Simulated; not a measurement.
# Be4Br2As6, r2SCAN: a self-consistent calculation at fixed positions

Program: an electronic-structure code (development build), plane waves with its own PAW datasets. The cell is a crystal's, with a point defect. It was generated, and needn't be a real material.

## Input

Lengths are in Å, energies in eV and positions fractional. Keys for the starting density, mixing and convergence are left out.

```yaml
crystal:
  lattice:
    - [3.750727, 4.239814, -0.013654]
    - [3.815716, -4.297053, -0.017495]
    - [1.458557, -0.014009, -7.18378]
  atoms:
    - { symbol: Be, position: [0.142917, 0.841665, 0.01139] }
    - { symbol: Br, position: [0.835408, 0.148909, 0.512849] }
    - { symbol: Be, position: [0.649339, 0.366416, 0.907858] }
    - { symbol: Be, position: [0.361184, 0.649316, 0.398326] }
    - { symbol: As, position: [0.147113, 0.054678, 0.675895] }
    - { symbol: As, position: [0.072517, 0.18752, 0.170949] }
    - { symbol: As, position: [0.033099, 0.44912, 0.961212] }
    - { symbol: As, position: [0.461628, 0.034586, 0.441202] }
    - { symbol: As, position: [0.417262, 0.310083, 0.265572] }
    - { symbol: As, position: [0.330788, 0.408282, 0.748291] }
    - { symbol: Be, position: [0.613112, 0.896647, 0.967158] }
    - { symbol: Br, position: [0.87928, 0.616621, 0.470202] }
kpoints:
  mp_grid: { grid: [3, 3, 3], shift: [0.0, 0.5, 0.0] }
magnetization:
  spin_polarized: false
scf:
  occupations: { method: cold, width: 0.0126 }
  lower_state_search: "off"
hamiltonian:
  pseudopotentials: { kind: paw }
  xc: r2scan
basis:
  ecutwfc: 500
```

## Result

- Free energy: -35135.7060 eV per cell, -2927.9755 eV per atom (its zero depends on the PAW datasets)
- Energy extrapolated to zero smearing: -35135.7060 eV per cell
- Valence electrons: 112
- k-points at the start of the run: 14
- Spin: not polarised

Electrons near each atom are the smooth valence density's integral over a sphere (radii in Å: Be 1.31, Br 1.40, As 1.40). The spheres may overlap, only waves up to 11 Å⁻¹ are summed, and the values aren't ionic charges.

| Atom | Electrons |
|---|---|
| Be 1 | 1.49 |
| Br 2 | 6.44 |
| Be 3 | 1.59 |
| Be 4 | 1.52 |
| As 5 | 14.34 |
| As 6 | 14.70 |
| As 7 | 14.80 |
| As 8 | 14.96 |
| As 9 | 14.90 |
| As 10 | 14.42 |
| Be 11 | 1.14 |
| Br 12 | 6.16 |

Long-wave Fourier components of the smooth valence density, as the integral over the cell of the density times exp(-iG·r), in electrons:

| h k l | d, Å | Re | Im |
|---|---|---|---|
| 0 0 1 | 7.178 | -9.28 | -1.89 |
| 0 1 0 | 5.636 | 1.04 | -41.5 |
| 1 0 0 | 5.555 | 6.96 | -31.8 |
| 0 1 1 | 4.810 | -32.6 | -8.91 |
| 1 0 1 | 4.756 | 27.7 | 4.78 |
| 1 -1 0 | 4.268 | 14.9 | -0.34 |
| 0 1 -1 | 4.133 | -13.1 | 2.62 |
| 1 0 -1 | 4.102 | 12.3 | -10.8 |
| 1 1 0 | 3.704 | -20.8 | -0.74 |
| 1 -1 -1 | 3.670 | 3.79 | 12.8 |
| 1 -1 1 | 3.667 | -3.67 | 19.3 |
| 1 1 1 | 3.603 | -2.11 | 3.60 |
| 0 0 2 | 3.589 | -7.62 | -1.34 |
| 0 1 2 | 3.265 | -4.18 | 7.11 |

This state isn't known to be the ground state.
